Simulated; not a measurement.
# ZrCs2Cl5Si, LDA: a self-consistent calculation at fixed positions

Program: an electronic-structure code (development build), plane waves with its own PAW datasets. The cell is a crystal's, with a point defect. It was generated, and needn't be a real material.

## Input

Lengths are in Å, energies in eV and positions fractional. Keys for the starting density, mixing and convergence are left out.

```yaml
crystal:
  lattice:
    - [0.063722, 5.201377, 5.203059]
    - [5.269434, 0.093668, 5.173113]
    - [5.213435, 5.115431, 0.149668]
  atoms:
    - { symbol: Zr, position: [0.000174, 0.010147, 0.994354] }
    - { symbol: Cs, position: [0.255577, 0.243822, 0.241794] }
    - { symbol: Cs, position: [0.751673, 0.752082, 0.74538] }
    - { symbol: Cl, position: [0.768792, 0.232576, 0.2335] }
    - { symbol: Cl, position: [0.239976, 0.772628, 0.232283] }
    - { symbol: Cl, position: [0.238122, 0.760483, 0.7707] }
    - { symbol: Si, position: [0.769892, 0.235676, 0.766649] }
    - { symbol: Cl, position: [0.237974, 0.232545, 0.764446] }
    - { symbol: Cl, position: [0.765819, 0.768693, 0.227493] }
kpoints:
  mp_grid: { grid: [3, 3, 3], shift: [0.0, 0.5, 0.5] }
magnetization:
  spin_polarized: false
scf:
  occupations: { method: fermi_dirac }
  lower_state_search: "off"
hamiltonian:
  pseudopotentials: { kind: paw }
  xc: lda
basis:
  ecutwfc: 420
```

## Result

- Free energy: -20927.3537 eV per cell, -2325.2615 eV per atom (its zero depends on the PAW datasets)
- Energy extrapolated to zero smearing: -20927.2346 eV per cell
- Valence electrons: 69
- k-points at the start of the run: 14
- Spin: not polarised

Electrons near each atom are the smooth valence density's integral over a sphere (radii in Å: Zr 1.40, Cs 1.40, Cl 1.28, Si 1.40). The spheres may overlap, only waves up to 11 Å⁻¹ are summed, and the values aren't ionic charges.

| Atom | Electrons |
|---|---|
| Zr 1 | 10.41 |
| Cs 2 | 6.67 |
| Cs 3 | 6.67 |
| Cl 4 | 6.22 |
| Cl 5 | 6.21 |
| Cl 6 | 6.20 |
| Si 7 | 3.01 |
| Cl 8 | 6.24 |
| Cl 9 | 6.20 |

Long-wave Fourier components of the smooth valence density, as its integral over the cell times exp(-iG·r), in electrons:

| h k l | d, Å | Re | Im |
|---|---|---|---|
| 1 1 1 | 6.059 | 12.2 | -3.41 |
| 1 0 0 | 5.961 | 12.4 | -3.16 |
| 0 1 0 | 5.911 | 13.4 | 2.47 |
| 0 0 1 | 5.826 | 13.4 | -2.69 |
| 0 1 1 | 5.208 | 5.58 | -0.96 |
| 1 1 0 | 5.110 | 5.56 | -0.83 |
| 1 0 1 | 5.109 | 11.5 | -0.42 |
| 1 2 1 | 3.691 | 4.22 | -1.02 |
| 2 1 1 | 3.678 | 9.73 | -0.34 |
| 1 1 2 | 3.649 | 9.71 | 1.02 |
| 1 -1 0 | 3.646 | 9.66 | 0.01 |
| 1 0 -1 | 3.606 | 4.13 | -0.63 |
| 0 1 -1 | 3.551 | 9.48 | 0.30 |
| 1 2 2 | 3.161 | 5.14 | -2.91 |

This state isn't known to be the ground state.
